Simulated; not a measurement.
# CdHg, r2SCAN: a self-consistent calculation at fixed positions

Program: an electronic-structure code (development build), plane waves with its own PAW datasets. The cell is a known structure type with other elements put in, at an estimated volume. It was generated, and needn't be a real material.

## Input

Lengths are in Å, energies in eV and positions fractional. Keys for the starting density, mixing and convergence are left out.

```yaml
crystal:
  lattice:
    - [3.572175, 0.0, 0.0]
    - [0.0, 3.572175, 0.0]
    - [0.0, 0.0, 3.572175]
  atoms:
    - { symbol: Cd, position: [0.5, 0.5, 0.5] }
    - { symbol: Hg, position: [0.0, 0.0, 0.0] }
kpoints:
  mp_grid: { grid: [5, 5, 5], shift: [0.5, 0.5, 0.5] }
magnetization:
  spin_polarized: false
scf:
  occupations: { method: fermi_dirac }
  lower_state_search: "off"
hamiltonian:
  pseudopotentials: { kind: paw }
  xc: r2scan
basis:
  ecutwfc: 500
```

## Result

- Free energy: -22095.8560 eV per cell, -11047.9280 eV per atom (its zero depends on the PAW datasets)
- Energy extrapolated to zero smearing: -22095.8304 eV per cell
- Valence electrons: 40
- k-points at the start of the run: 10
- Spin: not polarised

Electrons near each atom are the smooth valence density's integral over a sphere (radii in Å: Cd 1.40, Hg 1.40). The spheres may overlap, only waves up to 11 Å⁻¹ are summed, and the values aren't ionic charges.

| Atom | Electrons |
|---|---|
| Cd 1 | 18.66 |
| Hg 2 | 18.62 |

Long-wave Fourier components of the smooth valence density, as the integral over the cell of the density times exp(-iG·r), in electrons:

| h k l | d, Å | Re | Im |
|---|---|---|---|
| 0 0 1 | 3.572 | -0.68 | 0.00 |
| 0 1 0 | 3.572 | -0.68 | 0.00 |
| 1 0 0 | 3.572 | -0.68 | 0.00 |
| 0 1 1 | 2.526 | 22.4 | 0.00 |
| 0 1 -1 | 2.526 | 22.4 | 0.00 |
| 1 0 1 | 2.526 | 22.4 | 0.00 |
| 1 0 -1 | 2.526 | 22.4 | 0.00 |
| 1 1 0 | 2.526 | 22.4 | 0.00 |
| 1 -1 0 | 2.526 | 22.4 | 0.00 |
| 1 1 1 | 2.062 | -1.48 | 0.00 |
| 1 1 -1 | 2.062 | -1.48 | 0.00 |
| 1 -1 1 | 2.062 | -1.48 | 0.00 |
| 1 -1 -1 | 2.062 | -1.48 | 0.00 |
| 0 0 2 | 1.786 | 14.3 | 0.00 |

This state isn't known to be the ground state.
